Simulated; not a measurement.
# Zn5Tl4, a composed functional: a self-consistent calculation at fixed positions

Program: an electronic-structure code (development build), plane waves with its own PAW datasets. The cell is a known structure type with other elements put in, at an estimated volume, with no exact symmetry. It was generated, and needn't be a real material.

## Input

Lengths are in Å, energies in eV and positions fractional. Keys for the starting density, mixing and convergence are left out.

```yaml
crystal:
  lattice:
    - [-0.10216386, -0.05025106, 3.74944463]
    - [4.91245329, -5.190841, 1.80298657]
    - [5.25104167, 5.42726551, -2.08533253]
  atoms:
    - { symbol: Zn, position: [0.386407, 0.018773, 0.67975] }
    - { symbol: Zn, position: [0.34199, 0.374221, 0.996348] }
    - { symbol: Zn, position: [0.676186, 0.012851, 0.356664] }
    - { symbol: Zn, position: [0.668078, 0.65715, 0.996523] }
    - { symbol: Tl, position: [0.97922, 0.343766, 0.369766] }
    - { symbol: Tl, position: [0.419697, 0.631991, 0.37475] }
    - { symbol: Tl, position: [0.992596, 0.687525, 0.626529] }
    - { symbol: Tl, position: [0.643941, 0.335781, 0.659161] }
    - { symbol: Zn, position: [0.911783, 0.027003, 0.974054] }
kpoints:
  mp_grid: { grid: [5, 3, 3], shift: [0.0, 0.5, 0.5] }
magnetization:
  spin_polarized: false
scf:
  occupations: { method: fermi_dirac, width: 0.0247 }
  lower_state_search: "off"
hamiltonian:
  pseudopotentials: { kind: paw }
  xc: { exchange: r2scan, correlation: pbesol }
basis:
  ecutwfc: 500
```

## Result

- Free energy: -62538.8947 eV per cell, -6948.7661 eV per atom (its zero depends on the PAW datasets)
- Energy extrapolated to zero smearing: -62538.8908 eV per cell
- Valence electrons: 112
- k-points at the start of the run: 23
- Spin: not polarised

Electrons near each atom are the smooth valence density's integral over a sphere (radii in Å: Zn 1.40, Tl 1.40). The spheres may overlap, only waves up to 11 Å⁻¹ are summed, and the values aren't ionic charges.

| Atom | Electrons |
|---|---|
| Zn 1 | 11.11 |
| Zn 2 | 10.99 |
| Zn 3 | 10.96 |
| Zn 4 | 10.95 |
| Tl 5 | 11.51 |
| Tl 6 | 11.58 |
| Tl 7 | 11.51 |
| Tl 8 | 11.45 |
| Zn 9 | 10.92 |

Long-wave Fourier components of the smooth valence density, as its integral over the cell times exp(-iG·r), in electrons:

| h k l | d, Å | Re | Im |
|---|---|---|---|
| 0 0 1 | 7.483 | -8.64 | 5.02 |
| 0 1 0 | 7.157 | -5.14 | -3.03 |
| 0 1 -1 | 5.279 | 0.06 | -5.24 |
| 0 1 1 | 5.072 | 0.94 | 3.63 |
| 0 0 2 | 3.742 | 15.2 | 6.48 |
| 0 2 0 | 3.579 | 9.55 | -5.12 |
| 1 0 -1 | 3.576 | -3.20 | 2.18 |
| 1 1 -1 | 3.557 | 5.30 | 3.69 |
| 1 0 0 | 3.502 | -8.73 | 11.1 |
| 1 1 0 | 3.453 | -0.02 | 6.07 |
| 0 1 -2 | 3.372 | -10.7 | 2.34 |
| 0 2 -1 | 3.280 | 4.56 | 2.27 |
| 0 1 2 | 3.263 | -6.33 | 4.68 |
| 0 2 1 | 3.179 | 2.77 | -1.68 |

This state isn't known to be the ground state.
